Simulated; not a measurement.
# Cd2Au2S4Cs2, PBE: a self-consistent calculation at fixed positions

Program: an electronic-structure code (development build), plane waves with its own PAW datasets. The cell is disordered. It was generated, and needn't be a real material.

## Input

Lengths are in Å, energies in eV and positions fractional. Keys for the starting density, mixing and convergence are left out.

```yaml
crystal:
  lattice:
    - [7.476223, 1.249556, 0.133363]
    - [-0.050512, 4.390047, -0.136563]
    - [0.091322, -0.652775, 8.957339]
  atoms:
    - { symbol: Cd, position: [0.29723, 0.017785, 0.41721] }
    - { symbol: Cd, position: [0.546725, 0.435683, 0.338722] }
    - { symbol: Au, position: [0.421383, 0.270114, 0.775162] }
    - { symbol: Au, position: [0.601142, 0.750961, 0.907784] }
    - { symbol: S, position: [0.685446, 0.260522, 0.05767] }
    - { symbol: S, position: [0.208754, 0.568877, 0.586999] }
    - { symbol: S, position: [0.508158, 0.715501, 0.622628] }
    - { symbol: S, position: [0.749098, 0.871244, 0.284475] }
    - { symbol: Cs, position: [0.862765, 0.143763, 0.624307] }
    - { symbol: Cs, position: [0.05158, 0.599766, 0.011673] }
kpoints:
  mp_grid: { grid: [3, 4, 2], shift: [0.5, 0.5, 0.5] }
magnetization:
  spin_polarized: false
scf:
  occupations: { method: fermi_dirac }
  lower_state_search: "off"
hamiltonian:
  pseudopotentials: { kind: paw }
  xc: pbe
basis:
  ecutwfc: 420
```

## Result

- Free energy: -57758.0795 eV per cell, -5775.8080 eV per atom (its zero depends on the PAW datasets)
- Energy extrapolated to zero smearing: -57757.9779 eV per cell
- Valence electrons: 120
- k-points at the start of the run: 12
- Spin: not polarised

Electrons near each atom are the smooth valence density's integral over a sphere (radii in Å: Cd 1.40, Au 1.40, S 1.32, Cs 1.40). The spheres may overlap, only waves up to 11 Å⁻¹ are summed, and the values aren't ionic charges.

| Atom | Electrons |
|---|---|
| Cd 1 | 18.67 |
| Cd 2 | 18.66 |
| Au 3 | 17.76 |
| Au 4 | 17.74 |
| S 5 | 5.12 |
| S 6 | 5.21 |
| S 7 | 5.26 |
| S 8 | 5.15 |
| Cs 9 | 6.72 |
| Cs 10 | 6.69 |

Long-wave Fourier components of the smooth valence density, as its integral over the cell times exp(-iG·r), in electrons:

| h k l | d, Å | Re | Im |
|---|---|---|---|
| 0 0 1 | 8.928 | -11.1 | 6.14 |
| 1 0 0 | 7.488 | -47.0 | -1.58 |
| 1 0 1 | 5.830 | 7.02 | 16.2 |
| 1 0 -1 | 5.649 | 0.21 | 24.5 |
| 0 0 2 | 4.464 | -0.68 | 32.6 |
| 0 1 0 | 4.316 | -3.49 | -4.46 |
| 0 1 -1 | 4.060 | -10.4 | 11.6 |
| 1 1 0 | 4.019 | -0.41 | -3.11 |
| 1 0 2 | 3.890 | 19.1 | -34.9 |
| 1 1 -1 | 3.784 | -4.90 | 21.7 |
| 1 0 -2 | 3.782 | 10.6 | 27.3 |
| 2 0 0 | 3.744 | 8.79 | -4.57 |
| 0 1 1 | 3.732 | -8.01 | 11.5 |
| 1 1 1 | 3.556 | -20.9 | -6.28 |

This state isn't known to be the ground state.
